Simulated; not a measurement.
# Dy2P2O8N, PBE: a self-consistent calculation at fixed positions

Program: an electronic-structure code (development build), plane waves with its own PAW datasets. The cell is a crystal's, with a point defect. It was generated, and needn't be a real material.

## Input

Lengths are in Å, energies in eV and positions fractional. Keys for the starting density, mixing and convergence are left out.

```yaml
crystal:
  lattice:
    - [-3.463457, 3.463025, 3.030126]
    - [3.463403, -3.463398, 3.030491]
    - [3.463579, 3.46352, -3.030553]
  atoms:
    - { symbol: Dy, position: [0.88989, 0.168058, 0.784802] }
    - { symbol: Dy, position: [0.11478, 0.907091, 0.230072] }
    - { symbol: P, position: [0.605014, 0.340988, 0.222707] }
    - { symbol: P, position: [0.365314, 0.592837, 0.732627] }
    - { symbol: O, position: [0.288967, 0.243273, 0.055591] }
    - { symbol: O, position: [0.259481, 0.682854, 0.962664] }
    - { symbol: O, position: [0.655922, 0.204466, 0.440957] }
    - { symbol: O, position: [0.200486, 0.277767, 0.55407] }
    - { symbol: O, position: [0.728609, 0.766801, 0.932742] }
    - { symbol: O, position: [0.791957, 0.726125, 0.409468] }
    - { symbol: O, position: [0.360029, 0.773751, 0.580209] }
    - { symbol: O, position: [0.789144, 0.334199, 0.063713] }
    - { symbol: "N", position: [0.721074, 0.020555, 0.151372] }
kpoints:
  mp_grid: { grid: [4, 4, 4], shift: [0.5, 0.5, 0.5] }
magnetization:
  spin_polarized: false
scf:
  occupations: { method: gaussian, width: 0.0957 }
  lower_state_search: "off"
hamiltonian:
  pseudopotentials: { kind: paw }
  xc: pbe
basis:
  ecutwfc: 420
```

## Result

- Free energy: -27639.4333 eV per cell, -2126.1103 eV per atom (its zero depends on the PAW datasets)
- Energy extrapolated to zero smearing: -27639.2867 eV per cell
- Valence electrons: 103
- k-points at the start of the run: 32
- Spin: not polarised

Electrons near each atom are the smooth valence density's integral over a sphere (radii in Å: Dy 1.40, P 1.39, O 0.95, N 1.02). The spheres may overlap, only waves up to 11 Å⁻¹ are summed, and the values aren't ionic charges.

| Atom | Electrons |
|---|---|
| Dy 1 | 18.21 |
| Dy 2 | 18.19 |
| P 3 | 8.06 |
| P 4 | 9.04 |
| O 5 | 5.92 |
| O 6 | 5.79 |
| O 7 | 5.77 |
| O 8 | 6.01 |
| O 9 | 5.85 |
| O 10 | 5.68 |
| O 11 | 5.87 |
| O 12 | 5.91 |
| N 13 | 4.57 |

Long-wave Fourier components of the smooth valence density, as its integral over the cell times exp(-iG·r), in electrons:

| h k l | d, Å | Re | Im |
|---|---|---|---|
| 0 0 1 | 4.898 | 8.81 | -4.64 |
| 1 -1 0 | 4.898 | 0.64 | 6.64 |
| 0 1 -1 | 4.561 | -9.73 | 7.04 |
| 1 0 -1 | 4.561 | 11.2 | 3.27 |
| 0 1 0 | 4.561 | 17.6 | -5.80 |
| 1 0 0 | 4.561 | 14.8 | 3.46 |
| 1 -1 -1 | 3.463 | 32.6 | 7.02 |
| 1 -1 1 | 3.463 | -33.7 | -2.96 |
| 1 1 -1 | 3.030 | -1.86 | -0.02 |
| 1 0 -2 | 2.759 | -2.83 | -4.96 |
| 0 1 -2 | 2.758 | -11.7 | 2.83 |
| 1 -2 0 | 2.758 | -8.68 | -5.89 |
| 1 -2 1 | 2.758 | -8.53 | -4.39 |
| 0 1 1 | 2.758 | 10.1 | -7.68 |

This state isn't known to be the ground state.
